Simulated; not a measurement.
# Cd4Mg4, r2SCAN: a self-consistent calculation at fixed positions

Program: an electronic-structure code (development build), plane waves with its own PAW datasets. The cell is a known structure type with other elements put in, at an estimated volume, with no exact symmetry. It was generated, and needn't be a real material.

## Input

Lengths are in Å, energies in eV and positions fractional. Keys for the starting density, mixing and convergence are left out.

```yaml
crystal:
  lattice:
    - [5.16124132, 3.33674193, 0.00811149]
    - [-5.16097898, 3.33633677, -0.00347534]
    - [0.00610793, 0.00379036, 5.45364589]
  atoms:
    - { symbol: Cd, position: [0.6262, 0.367244, 0.199607] }
    - { symbol: Cd, position: [0.122949, 0.866496, 0.186525] }
    - { symbol: Cd, position: [0.870888, 0.110947, 0.830539] }
    - { symbol: Cd, position: [0.372193, 0.623829, 0.835965] }
    - { symbol: Mg, position: [0.341266, 0.109387, 0.681235] }
    - { symbol: Mg, position: [0.860258, 0.638922, 0.695952] }
    - { symbol: Mg, position: [0.116029, 0.376414, 0.32156] }
    - { symbol: Mg, position: [0.614848, 0.86271, 0.302601] }
kpoints:
  mp_grid: { grid: [3, 3, 4], shift: [0.0, 0.5, 0.0] }
magnetization:
  spin_polarized: false
scf:
  occupations: { method: fermi_dirac }
  lower_state_search: "off"
hamiltonian:
  pseudopotentials: { kind: paw }
  xc: r2scan
basis:
  ecutwfc: 500
```

## Result

- Free energy: -40778.8196 eV per cell, -5097.3525 eV per atom (its zero depends on the PAW datasets)
- Energy extrapolated to zero smearing: -40778.7714 eV per cell
- Valence electrons: 120
- k-points at the start of the run: 19
- Spin: not polarised

Electrons near each atom are the smooth valence density's integral over a sphere (radii in Å: Cd 1.40, Mg 1.40). The spheres may overlap, only waves up to 11 Å⁻¹ are summed, and the values aren't ionic charges.

| Atom | Electrons |
|---|---|
| Cd 1 | 18.71 |
| Cd 2 | 18.73 |
| Cd 3 | 18.72 |
| Cd 4 | 18.72 |
| Mg 5 | 8.76 |
| Mg 6 | 8.77 |
| Mg 7 | 8.76 |
| Mg 8 | 8.77 |

Long-wave Fourier components of the smooth valence density, as the integral over the cell of the density times exp(-iG·r), in electrons:

| h k l | d, Å | Re | Im |
|---|---|---|---|
| 1 0 0 | 5.604 | 0.95 | -0.31 |
| 0 1 0 | 5.604 | 1.49 | 2.78 |
| 0 0 1 | 5.454 | 16.6 | -2.41 |
| 1 -1 0 | 5.161 | 1.31 | 0.19 |
| 1 0 1 | 3.913 | 0.80 | 1.67 |
| 0 1 -1 | 3.908 | 2.18 | -0.03 |
| 0 1 1 | 3.908 | -0.61 | 4.49 |
| 1 0 -1 | 3.904 | -0.71 | -1.10 |
| 1 -1 1 | 3.753 | -27.6 | 9.07 |
| 1 -1 -1 | 3.744 | 26.0 | -0.09 |
| 1 1 0 | 3.337 | 28.5 | -0.13 |
| 2 -1 0 | 3.058 | 0.39 | 0.24 |
| 1 -2 0 | 3.058 | 1.43 | -1.02 |
| 1 1 1 | 2.848 | 32.6 | 1.07 |

This state isn't known to be the ground state.
